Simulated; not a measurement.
# F6MoNa, PBE with spin-orbit coupling: a self-consistent calculation at fixed positions

Program: an electronic-structure code (development build), plane waves with its own PAW datasets. The cell is strained, with displaced atoms. It was generated, and needn't be a real material.

## Input

Lengths are in Å, energies in eV and positions fractional. Keys for the starting density, mixing and convergence are left out.

```yaml
crystal:
  lattice:
    - [-0.077036, 4.143447, 4.269527]
    - [4.133245, -0.008484, 4.200975]
    - [4.196123, 4.137773, -0.071361]
  atoms:
    - { symbol: F, position: [0.759164, 0.2482, 0.201139] }
    - { symbol: F, position: [0.23642, 0.800814, 0.227826] }
    - { symbol: F, position: [0.204917, 0.787013, 0.783717] }
    - { symbol: F, position: [0.780573, 0.240575, 0.784559] }
    - { symbol: F, position: [0.235599, 0.186306, 0.79012] }
    - { symbol: F, position: [0.781034, 0.801987, 0.219099] }
    - { symbol: Mo, position: [0.004291, 0.009315, 0.97877], spin: 2, spin_axis: [0.41396, 0.84404, -0.34093] }
    - { symbol: Na, position: [0.491762, 0.475953, 0.512098] }
kpoints:
  mp_grid: { grid: [4, 4, 4], shift: [0.5, 0.0, 0.0] }
magnetization:
  noncollinear: true
  spin_orbit: true
scf:
  occupations: { method: fermi_dirac }
hamiltonian:
  pseudopotentials: { kind: paw_fr }
  xc: pbe
basis:
  ecutwfc: 420
```

## Result

- Free energy: -11297.2322 eV per cell, -1412.1540 eV per atom (its zero depends on the PAW datasets)
- Energy extrapolated to zero smearing: -11297.1513 eV per cell
- Valence electrons: 65
- k-points at the start of the run: 64
- Spin: spinor wavefunctions
- Total spin moment of the cell: about (-0.6, 0.6, 0.4) μB

Electrons near each atom are the smooth valence density's integral over a sphere (radii in Å: F 0.96, Mo 1.40, Na 1.40). The spheres may overlap, only waves up to 11 Å⁻¹ are summed, and the values aren't ionic charges. The spin moments are the program's own, under a smooth weight round each atom that overlaps its neighbours', so an atom can show some of a neighbour's spin and they needn't add up to the total.

| Atom | Electrons | Spin moment (x, y, z), μB |
|---|---|---|
| F 1 | 6.73 | -0.04, 0.04, 0.03 |
| F 2 | 6.71 | -0.04, 0.04, 0.03 |
| F 3 | 6.81 | -0.09, 0.08, 0.06 |
| F 4 | 6.83 | -0.09, 0.08, 0.06 |
| F 5 | 6.82 | -0.06, 0.06, 0.04 |
| F 6 | 6.74 | -0.05, 0.05, 0.03 |
| Mo 7 | 14.62 | -0.43, 0.40, 0.29 |
| Na 8 | 8.28 | 0.00, 0.00, 0.00 |

Long-wave Fourier components of the smooth valence density, as the integral over the cell of the density times exp(-iG·r), in electrons:

| h k l | d, Å | Re | Im |
|---|---|---|---|
| 1 0 0 | 4.913 | 8.55 | -0.60 |
| 0 0 1 | 4.904 | 11.1 | 1.70 |
| 0 1 0 | 4.809 | 11.3 | -2.01 |
| 1 1 1 | 4.796 | 10.6 | -1.02 |
| 1 1 0 | 4.269 | 30.8 | -1.42 |
| 0 1 1 | 4.202 | 30.0 | -0.02 |
| 1 0 1 | 4.145 | 29.6 | 2.91 |
| 1 0 -1 | 3.045 | 4.85 | -0.93 |
| 0 1 -1 | 2.975 | 5.20 | -1.28 |
| 2 1 1 | 2.973 | 4.71 | 6.94 |
| 1 -1 0 | 2.956 | 4.08 | -4.47 |
| 1 2 1 | 2.946 | 4.99 | -1.29 |
| 1 1 2 | 2.946 | 4.95 | 2.62 |
| 2 1 0 | 2.587 | -2.68 | -1.85 |

This state isn't known to be the ground state.
